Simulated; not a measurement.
# Ti3, PBE: a self-consistent calculation at fixed positions

Program: an electronic-structure code (development build), plane waves with its own PAW datasets. The system is an isolated atom, molecule or cluster in a periodic box.

## Input

Lengths are in Å, energies in eV and positions fractional. Keys for the starting density, mixing and convergence are left out.

```yaml
crystal:
  lattice:
    - [16.336368, 0.0, 0.0]
    - [0.0, 16.336368, 0.0]
    - [0.0, 0.0, 16.336368]
  atoms:
    - { symbol: Ti, position: [0.5, 0.5, 0.5], spin: 1 }
    - { symbol: Ti, position: [0.5, 0.400739239, 0.363624219], spin: 1 }
    - { symbol: Ti, position: [0.414036634, 0.549631869, 0.636375781], spin: 1 }
kpoints:
  mp_grid: { grid: [1, 1, 1], shift: [0.0, 0.0, 0.0] }
magnetization:
  spin_polarized: true
scf:
  occupations: { method: fermi_dirac }
hamiltonian:
  pseudopotentials: { kind: paw }
  xc: pbe
basis:
  ecutwfc: 420
```

## Result

- Free energy: -7486.8446 eV per cell, -2495.6149 eV per atom (its zero depends on the PAW datasets)
- Energy extrapolated to zero smearing: -7486.7223 eV per cell
- Valence electrons: 36
- k-points at the start of the run: 1
- Spin: collinear
- Total spin moment of the cell: about 8.1 μB

Electrons near each atom are the smooth valence density's integral over a sphere (radii in Å: Ti 1.40). The spheres may overlap, only waves up to 11 Å⁻¹ are summed, and the values aren't ionic charges. The spin moments are the program's own, from other spheres that don't overlap.

| Atom | Electrons | Spin moment, μB |
|---|---|---|
| Ti 1 | 10.57 | 1.96 |
| Ti 2 | 10.54 | 1.97 |
| Ti 3 | 10.54 | 1.97 |

Long-wave Fourier components of the smooth valence density, as its integral over the cell times exp(-iG·r), in electrons:

| h k l | d, Å | Re | Im |
|---|---|---|---|
| 0 0 1 | 16.336 | -27.1 | 0.00 |
| 0 1 0 | 16.336 | -32.4 | -3.26 |
| 1 0 0 | 16.336 | -33.5 | -6.04 |
| 0 1 1 | 11.552 | 17.1 | 0.93 |
| 0 1 -1 | 11.552 | 32.4 | 3.30 |
| 1 0 1 | 11.552 | 29.9 | 5.12 |
| 1 0 -1 | 11.552 | 21.1 | 2.71 |
| 1 1 0 | 11.552 | 32.0 | 9.30 |
| 1 -1 0 | 11.552 | 28.4 | 1.95 |
| 1 1 1 | 9.432 | -21.4 | -4.68 |
| 1 1 -1 | 9.432 | -27.4 | -7.37 |
| 1 -1 1 | 9.432 | -33.3 | -2.54 |
| 1 -1 -1 | 9.432 | -10.9 | 0.00 |
| 0 0 2 | 8.168 | 8.04 | 0.00 |

This state isn't known to be the ground state.
